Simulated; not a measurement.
# Eu2Os3B5, PBE: a self-consistent calculation at fixed positions

Program: an electronic-structure code (development build), plane waves with its own PAW datasets. The cell is strained, with displaced atoms. It was generated, and needn't be a real material.

## Input

Lengths are in Å, energies in eV and positions fractional. Keys for the starting density, mixing and convergence are left out.

```yaml
crystal:
  lattice:
    - [0.019658, 4.006456, -0.036857]
    - [0.620958, -2.048197, 5.187309]
    - [6.359482, -1.971214, 0.030101]
  atoms:
    - { symbol: Eu, position: [0.08009, 0.42968, 0.213023] }
    - { symbol: Eu, position: [0.432934, 0.598833, 0.760356] }
    - { symbol: Os, position: [0.84231, 0.824981, 0.378977] }
    - { symbol: Os, position: [0.634288, 0.11701, 0.597036] }
    - { symbol: B, position: [0.453895, 0.071106, 0.872784] }
    - { symbol: B, position: [0.530829, 0.904045, 0.119128] }
    - { symbol: Os, position: [0.997081, 0.017573, 0.007423] }
    - { symbol: B, position: [0.735244, 0.493148, 0.491925] }
    - { symbol: B, position: [0.289688, 0.957905, 0.31262] }
    - { symbol: B, position: [0.025095, 0.015539, 0.685995] }
kpoints:
  mp_grid: { grid: [5, 4, 3], shift: [0.0, 0.5, 0.0] }
magnetization:
  spin_polarized: false
scf:
  occupations: { method: fermi_dirac }
  lower_state_search: "off"
hamiltonian:
  pseudopotentials: { kind: paw }
  xc: pbe
basis:
  ecutwfc: 420
```

## Result

- Free energy: -52453.2020 eV per cell, -5245.3202 eV per atom (its zero depends on the PAW datasets)
- Energy extrapolated to zero smearing: -52452.4118 eV per cell
- Valence electrons: 97
- k-points at the start of the run: 30
- Spin: not polarised

Electrons near each atom are the smooth valence density's integral over a sphere (radii in Å: Eu 1.40, Os 1.40, B 1.15). The spheres may overlap, only waves up to 11 Å⁻¹ are summed, and the values aren't ionic charges.

| Atom | Electrons |
|---|---|
| Eu 1 | 14.90 |
| Eu 2 | 14.91 |
| Os 3 | 16.01 |
| Os 4 | 15.73 |
| B 5 | 3.43 |
| B 6 | 3.70 |
| Os 7 | 15.56 |
| B 8 | 3.64 |
| B 9 | 3.73 |
| B 10 | 3.77 |

Long-wave Fourier components of the smooth valence density, as its integral over the cell times exp(-iG·r), in electrons:

| h k l | d, Å | Re | Im |
|---|---|---|---|
| 0 0 1 | 6.321 | -4.26 | -1.99 |
| 0 1 0 | 5.167 | 11.5 | 4.11 |
| 0 1 1 | 4.266 | 2.26 | -1.05 |
| 0 1 -1 | 3.779 | -0.94 | -4.66 |
| 1 -1 -1 | 3.636 | 10.3 | 6.24 |
| 1 0 0 | 3.616 | 6.80 | 6.91 |
| 1 -1 0 | 3.570 | 8.18 | 16.6 |
| 1 0 -1 | 3.509 | 10.6 | 10.6 |
| 0 0 2 | 3.160 | -6.31 | -3.45 |
| 1 0 1 | 2.865 | 9.33 | -34.4 |
| 0 1 2 | 2.857 | 8.02 | -4.78 |
| 1 -1 -2 | 2.853 | -1.30 | -31.0 |
| 1 -1 1 | 2.760 | 4.94 | 5.31 |
| 1 0 -2 | 2.712 | 8.12 | 8.83 |

This state isn't known to be the ground state.
